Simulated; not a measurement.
# W2O6, PBEsol: a self-consistent calculation at fixed positions

Program: an electronic-structure code (development build), plane waves with its own PAW datasets. The cell is strained, with displaced atoms. It was generated, and needn't be a real material.

## Input

Lengths are in Å, energies in eV and positions fractional. Keys for the starting density, mixing and convergence are left out.

```yaml
crystal:
  lattice:
    - [5.358652, 0.011497, 0.060001]
    - [0.011497, 5.320847, -0.017834]
    - [0.04452, -0.013232, 4.009906]
  atoms:
    - { symbol: W, position: [0.238806, 0.240427, 0.930061], spin: 1, spin_axis: [-0.34144, -0.74561, 0.57226] }
    - { symbol: W, position: [0.750417, 0.722636, 0.056601], spin: 1, spin_axis: [-0.85358, -0.51044, 0.10419] }
    - { symbol: O, position: [0.009052, 0.996827, 0.010486] }
    - { symbol: O, position: [0.494441, 0.984043, 0.018856] }
    - { symbol: O, position: [0.488265, 0.484224, 0.995769] }
    - { symbol: O, position: [0.002651, 0.517297, 0.025489] }
    - { symbol: O, position: [0.246807, 0.236746, 0.502338] }
    - { symbol: O, position: [0.743304, 0.74149, 0.493925] }
kpoints:
  mp_grid: { grid: [4, 4, 5], shift: [0.0, 0.5, 0.5] }
magnetization:
  noncollinear: true
  spin_orbit: false
scf:
  occupations: { method: cold, width: 0.0134 }
hamiltonian:
  pseudopotentials: { kind: paw }
  xc: pbesol
basis:
  ecutwfc: 420
```

## Result

- Free energy: -23879.7609 eV per cell, -2984.9701 eV per atom (its zero depends on the PAW datasets)
- Energy extrapolated to zero smearing: -23879.7609 eV per cell
- Valence electrons: 64
- k-points at the start of the run: 40
- Spin: spinor wavefunctions, with every site's spin moment under 0.01 μB

Electrons near each atom are the smooth valence density's integral over a sphere (radii in Å: W 1.40, O 0.95). The spheres may overlap, only waves up to 11 Å⁻¹ are summed, and the values aren't ionic charges.

| Atom | Electrons |
|---|---|
| W 1 | 13.76 |
| W 2 | 13.75 |
| O 3 | 5.79 |
| O 4 | 5.72 |
| O 5 | 5.79 |
| O 6 | 5.90 |
| O 7 | 5.79 |
| O 8 | 5.75 |

Long-wave Fourier components of the smooth valence density, as its integral over the cell times exp(-iG·r), in electrons:

| h k l | d, Å | Re | Im |
|---|---|---|---|
| 1 0 0 | 5.358 | 0.59 | -0.98 |
| 0 1 0 | 5.321 | -0.92 | 0.60 |
| 0 0 1 | 4.009 | 27.0 | -1.05 |
| 1 1 0 | 3.784 | -27.2 | -3.00 |
| 1 -1 0 | 3.767 | 27.2 | -2.46 |
| 1 0 1 | 3.245 | 6.81 | -0.97 |
| 0 1 -1 | 3.212 | -7.24 | 0.27 |
| 0 1 1 | 3.192 | 5.44 | 1.15 |
| 1 0 -1 | 3.176 | -5.59 | -0.19 |
| 1 -1 1 | 2.774 | 3.02 | 0.21 |
| 1 1 1 | 2.767 | -3.36 | 0.13 |
| 1 1 -1 | 2.737 | -3.20 | -1.04 |
| 1 -1 -1 | 2.718 | 3.83 | -2.66 |
| 2 0 0 | 2.679 | -4.12 | -1.05 |

This state isn't known to be the ground state.
